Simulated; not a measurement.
# Si4Ir4, r2SCAN with spin-orbit coupling: a self-consistent calculation at fixed positions

Program: an electronic-structure code (development build), plane waves with its own PAW datasets. The cell is a known structure type with other elements put in, at an estimated volume. It was generated, and needn't be a real material.

## Input

Lengths are in Å, energies in eV and positions fractional. Keys for the starting density, mixing and convergence are left out.

```yaml
crystal:
  lattice:
    - [5.613866, 0.0, 0.0]
    - [0.0, 3.388827, 0.0]
    - [0.0, 0.0, 6.149638]
  atoms:
    - { symbol: Si, position: [0.177, 0.25, 0.5722] }
    - { symbol: Si, position: [0.323, 0.75, 0.0722] }
    - { symbol: Si, position: [0.677, 0.25, 0.9278] }
    - { symbol: Si, position: [0.823, 0.75, 0.4278] }
    - { symbol: Ir, position: [0.0043, 0.25, 0.1906], spin: 1, spin_axis: [0.0, 0.0, 1.0] }
    - { symbol: Ir, position: [0.4957, 0.75, 0.6906], spin: 1, spin_axis: [0.0, 0.0, 1.0] }
    - { symbol: Ir, position: [0.5043, 0.25, 0.3094], spin: 1, spin_axis: [0.0, 0.0, 1.0] }
    - { symbol: Ir, position: [0.9957, 0.75, 0.8094], spin: 1, spin_axis: [0.0, 0.0, 1.0] }
kpoints:
  mp_grid: { grid: [3, 5, 3], shift: [0.5, 0.0, 0.5] }
magnetization:
  noncollinear: true
  spin_orbit: true
scf:
  occupations: { method: fermi_dirac }
hamiltonian:
  pseudopotentials: { kind: paw_fr }
  xc: r2scan
basis:
  ecutwfc: 500
```

## Result

- Free energy: -50256.4423 eV per cell, -6282.0553 eV per atom (its zero depends on the PAW datasets)
- Energy extrapolated to zero smearing: -50256.3716 eV per cell
- Valence electrons: 84
- k-points at the start of the run: 12
- Spin: spinor wavefunctions, with every site's spin moment under 0.01 μB

Electrons near each atom are the smooth valence density's integral over a sphere (radii in Å: Si 1.40, Ir 1.40). The spheres may overlap, only waves up to 11 Å⁻¹ are summed, and the values aren't ionic charges.

| Atom | Electrons |
|---|---|
| Si 1 | 3.83 |
| Si 2 | 3.83 |
| Si 3 | 3.83 |
| Si 4 | 3.83 |
| Ir 5 | 16.26 |
| Ir 6 | 16.26 |
| Ir 7 | 16.26 |
| Ir 8 | 16.26 |

Long-wave Fourier components of the smooth valence density, as its integral over the cell times exp(-iG·r), in electrons:

| h k l | d, Å | Re | Im |
|---|---|---|---|
| 1 0 1 | 4.146 | 15.3 | 0.00 |
| 1 0 -1 | 4.146 | 15.3 | 0.00 |
| 0 0 2 | 3.075 | -27.4 | 0.00 |
| 0 1 1 | 2.968 | -35.0 | 0.00 |
| 0 1 -1 | 2.968 | 35.0 | 0.00 |
| 2 0 0 | 2.807 | 35.2 | 0.00 |
| 1 0 2 | 2.697 | -2.57 | 0.00 |
| 1 0 -2 | 2.697 | 2.57 | 0.00 |
| 1 1 1 | 2.624 | 1.73 | 0.00 |
| 1 1 -1 | 2.624 | 1.73 | 0.00 |
| 1 -1 1 | 2.624 | -1.73 | 0.00 |
| 1 -1 -1 | 2.624 | -1.73 | 0.00 |
| 2 0 1 | 2.554 | -0.82 | 0.00 |
| 2 0 -1 | 2.554 | 0.82 | 0.00 |

This state isn't known to be the ground state.
